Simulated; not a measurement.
# Si6Tm6Cu6, PBE: a self-consistent calculation at fixed positions

Program: an electronic-structure code (development build), plane waves with its own PAW datasets. The cell is a slab in vacuum. It was generated, and needn't be a real material.

## Input

Lengths are in Å, energies in eV and positions fractional. Keys for the starting density, mixing and convergence are left out.

```yaml
crystal:
  lattice:
    - [14.864017, 0.0, 0.0]
    - [-0.562902, 4.109209, 0.0]
    - [0.0, 0.0, 15.483925]
  atoms:
    - { symbol: Si, position: [0.252634, 0.611578, 0.023197] }
    - { symbol: Si, position: [0.763951, 0.375032, 0.119918] }
    - { symbol: Si, position: [0.322905, 0.155714, 0.255434] }
    - { symbol: Si, position: [0.506109, 0.254404, 0.039295] }
    - { symbol: Si, position: [0.03724, 0.081857, 0.142388] }
    - { symbol: Si, position: [0.566359, 0.816384, 0.260678] }
    - { symbol: Tm, position: [0.616005, 0.828505, 0.074861] }
    - { symbol: Tm, position: [0.178141, 0.639509, 0.201112] }
    - { symbol: Tm, position: [0.700221, 0.384567, 0.320605] }
    - { symbol: Tm, position: [0.885551, 0.01788, 0.039434] }
    - { symbol: Tm, position: [0.401728, 0.685451, 0.1544] }
    - { symbol: Tm, position: [0.947765, 0.514594, 0.267] }
    - { symbol: Cu, position: [0.01234, 0.55926, 0.08683] }
    - { symbol: Cu, position: [0.553798, 0.258367, 0.18343] }
    - { symbol: Cu, position: [0.066737, 0.076557, 0.301791] }
    - { symbol: Cu, position: [0.274577, 0.146727, 0.09856] }
    - { symbol: Cu, position: [0.809072, 0.934548, 0.217096] }
    - { symbol: Cu, position: [0.330813, 0.708963, 0.320116] }
kpoints:
  mp_grid: { grid: [2, 5, 1], shift: [0.5, 0.0, 0.0] }
magnetization:
  spin_polarized: false
scf:
  occupations: { method: fermi_dirac }
  lower_state_search: "off"
hamiltonian:
  pseudopotentials: { kind: paw }
  xc: pbe
basis:
  ecutwfc: 420
```

## Result

- Free energy: -121029.5815 eV per cell, -6723.8656 eV per atom (its zero depends on the PAW datasets)
- Energy extrapolated to zero smearing: -121028.3870 eV per cell
- Valence electrons: 276
- k-points at the start of the run: 5
- Spin: not polarised

Electrons near each atom are the smooth valence density's integral over a sphere (radii in Å: Si 1.40, Tm 1.40, Cu 1.40). The spheres may overlap, only waves up to 11 Å⁻¹ are summed, and the values aren't ionic charges.

| Atom | Electrons |
|---|---|
| Si 1 | 3.01 |
| Si 2 | 3.13 |
| Si 3 | 3.49 |
| Si 4 | 3.21 |
| Si 5 | 3.49 |
| Si 6 | 3.28 |
| Tm 7 | 20.98 |
| Tm 8 | 20.91 |
| Tm 9 | 20.82 |
| Tm 10 | 20.90 |
| Tm 11 | 20.96 |
| Tm 12 | 20.86 |
| Cu 13 | 18.69 |
| Cu 14 | 18.85 |
| Cu 15 | 18.35 |
| Cu 16 | 18.66 |
| Cu 17 | 18.41 |
| Cu 18 | 18.54 |

Long-wave Fourier components of the smooth valence density, as the integral over the cell of the density times exp(-iG·r), in electrons:

| h k l | d, Å | Re | Im |
|---|---|---|---|
| 0 0 1 | 15.484 | 90.7 | -205 |
| 1 0 0 | 14.726 | 13.8 | 2.06 |
| 1 0 1 | 10.671 | -4.12 | -7.08 |
| 1 0 -1 | 10.671 | 4.26 | 11.3 |
| 0 0 2 | 7.742 | -69.9 | -76.4 |
| 2 0 0 | 7.363 | 2.72 | 8.39 |
| 1 0 2 | 6.853 | -15.5 | 22.3 |
| 1 0 -2 | 6.853 | 3.79 | -2.66 |
| 2 0 1 | 6.650 | 15.8 | 9.95 |
| 2 0 -1 | 6.650 | 12.1 | 7.56 |
| 2 0 2 | 5.335 | 10.6 | -10.7 |
| 2 0 -2 | 5.335 | 3.38 | 20.8 |
| 0 0 3 | 5.161 | 7.54 | -3.31 |
| 3 0 0 | 4.909 | 35.8 | 26.7 |

This state isn't known to be the ground state. Spin polarisation was switched off, and a magnetic state may lie much lower.
